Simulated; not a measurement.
# P4Sr4O2, r2SCAN: a self-consistent calculation at fixed positions

Program: an electronic-structure code (development build), plane waves with its own PAW datasets. The cell is a known structure type with other elements put in, at an estimated volume. It was generated, and needn't be a real material.

## Input

Lengths are in Å, energies in eV and positions fractional. Keys for the starting density, mixing and convergence are left out.

```yaml
crystal:
  lattice:
    - [0.0, 0.0, 5.704696]
    - [6.53069, 0.0, 0.0]
    - [3.265345, 5.707074, -2.852348]
  atoms:
    - { symbol: P, position: [0.84922, 0.29914, 0.69844] }
    - { symbol: P, position: [0.15078, 0.70086, 0.30156] }
    - { symbol: P, position: [0.65078, 0.99758, 0.30156] }
    - { symbol: P, position: [0.34922, 0.00242, 0.69844] }
    - { symbol: Sr, position: [0.59013, 0.58214, 0.18026] }
    - { symbol: Sr, position: [0.40987, 0.41786, 0.81974] }
    - { symbol: Sr, position: [0.90987, 0.7624, 0.81974] }
    - { symbol: Sr, position: [0.09013, 0.2376, 0.18026] }
    - { symbol: O, position: [0.25, 0.5, 0.0] }
    - { symbol: O, position: [0.75, 0.5, 0.0] }
kpoints:
  mp_grid: { grid: [4, 3, 3], shift: [0.5, 0.0, 0.5] }
magnetization:
  spin_polarized: false
scf:
  occupations: { method: cold, width: 0.0502 }
  lower_state_search: "off"
hamiltonian:
  pseudopotentials: { kind: paw }
  xc: r2scan
basis:
  ecutwfc: 500
```

## Result

- Free energy: -18394.1106 eV per cell, -1839.4111 eV per atom (its zero depends on the PAW datasets)
- Energy extrapolated to zero smearing: -18394.1125 eV per cell
- Valence electrons: 72
- k-points at the start of the run: 12
- Spin: not polarised

Electrons near each atom are the smooth valence density's integral over a sphere (radii in Å: P 1.39, Sr 1.40, O 0.95). The spheres may overlap, only waves up to 11 Å⁻¹ are summed, and the values aren't ionic charges.

| Atom | Electrons |
|---|---|
| P 1 | 4.09 |
| P 2 | 4.09 |
| P 3 | 4.09 |
| P 4 | 4.09 |
| Sr 5 | 8.51 |
| Sr 6 | 8.51 |
| Sr 7 | 8.51 |
| Sr 8 | 8.51 |
| O 9 | 5.93 |
| O 10 | 5.93 |

Long-wave Fourier components of the smooth valence density, as its integral over the cell times exp(-iG·r), in electrons:

| h k l | d, Å | Re | Im |
|---|---|---|---|
| 0 0 1 | 5.707 | 19.7 | 0.00 |
| 0 1 0 | 5.668 | -18.3 | 0.00 |
| 0 1 1 | 5.668 | -18.3 | 0.00 |
| 1 1 1 | 3.433 | -10.6 | 0.00 |
| 1 1 -1 | 3.433 | 10.6 | 0.00 |
| 1 -1 0 | 3.433 | 10.6 | 0.00 |
| 1 -1 -2 | 3.433 | -10.6 | 0.00 |
| 0 1 2 | 3.288 | -13.2 | 0.00 |
| 0 1 -1 | 3.288 | -13.2 | 0.00 |
| 0 2 1 | 3.265 | -4.28 | 0.00 |
| 0 0 2 | 2.853 | -6.63 | 0.00 |
| 2 0 -1 | 2.852 | 15.2 | 0.00 |
| 0 2 0 | 2.834 | 5.35 | 0.00 |
| 0 2 2 | 2.834 | 5.35 | 0.00 |

This state isn't known to be the ground state.
